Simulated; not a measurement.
# S2CoSc, HSE06: a self-consistent calculation at fixed positions

Program: an electronic-structure code (development build), plane waves with its own PAW datasets. The cell is a known structure type with other elements put in, then strained and with its atoms displaced. It was generated, and needn't be a real material.

## Input

Lengths are in Å, energies in eV and positions fractional. Keys for the starting density, mixing and convergence are left out.

```yaml
crystal:
  lattice:
    - [1.827185, 3.257139, 0.038684]
    - [-1.801927, 3.242557, 0.084293]
    - [-0.074497, 0.115974, 6.076993]
  atoms:
    - { symbol: S, position: [0.313238, 0.298185, 0.809312] }
    - { symbol: S, position: [0.786442, 0.61778, 0.283482] }
    - { symbol: Co, position: [0.293328, 0.376703, 0.45698], spin: 3.0 }
    - { symbol: Sc, position: [0.990571, 0.008625, 0.00302] }
kpoints:
  mp_grid: { grid: [3, 3, 2], shift: [0, 0, 0] }
magnetization:
  spin_polarized: true
scf:
  occupations: { method: fermi_dirac }
hamiltonian:
  pseudopotentials: { kind: paw }
  xc: hse06
basis:
  ecutwfc: 420
```

## Result

The hybrid ran on the mesh above. Its free energy and density were then corrected to a 6×6×3 mesh, by adding the change that a PBE run showed between the two meshes.

- Free energy: -9069.7027 eV per cell, -2267.4257 eV per atom (its zero depends on the PAW datasets)
- Valence electrons: 40
- k-points at the start of the run: 10
- Spin: collinear
- Total spin moment of the cell: about 2.0 μB

Electrons near each atom are the smooth valence density's integral over a sphere (radii in Å: S 1.32, Co 1.39, Sc 1.40). The spheres may overlap, only waves up to 11 Å⁻¹ are summed, and the values aren't ionic charges. The spin moments are the program's own, from other spheres that don't overlap.

| Atom | Electrons | Spin moment, μB |
|---|---|---|
| S 1 | 5.72 | 0.00 |
| S 2 | 5.84 | 0.04 |
| Co 3 | 16.95 | 1.75 |
| Sc 4 | 9.68 | -0.01 |

Long-wave Fourier components of the smooth valence density, as its integral over the cell times exp(-iG·r), in electrons:

| h k l | d, Å | Re | Im |
|---|---|---|---|
| 0 0 1 | 6.072 | -5.03 | -4.57 |
| 1 1 0 | 3.248 | -4.55 | 11.7 |
| 1 0 0 | 3.179 | 2.61 | -11.9 |
| 0 1 0 | 3.156 | -5.75 | -10.2 |
| 0 0 2 | 3.036 | 12.7 | 9.27 |
| 1 1 1 | 2.911 | 11.5 | -7.79 |
| 0 1 1 | 2.848 | 16.0 | 10.0 |
| 1 0 -1 | 2.820 | 7.42 | 11.1 |
| 1 1 -1 | 2.820 | 11.1 | -11.1 |
| 1 0 1 | 2.813 | 9.75 | 9.69 |
| 0 1 -1 | 2.755 | 12.9 | 3.44 |
| 1 1 2 | 2.261 | -2.98 | 4.07 |
| 0 1 2 | 2.233 | 3.74 | -11.1 |
| 1 0 -2 | 2.199 | -3.33 | -6.82 |

This state isn't known to be the ground state. A hybrid can settle in a wrong state on a partly filled d or f shell, so these values are doubtful.
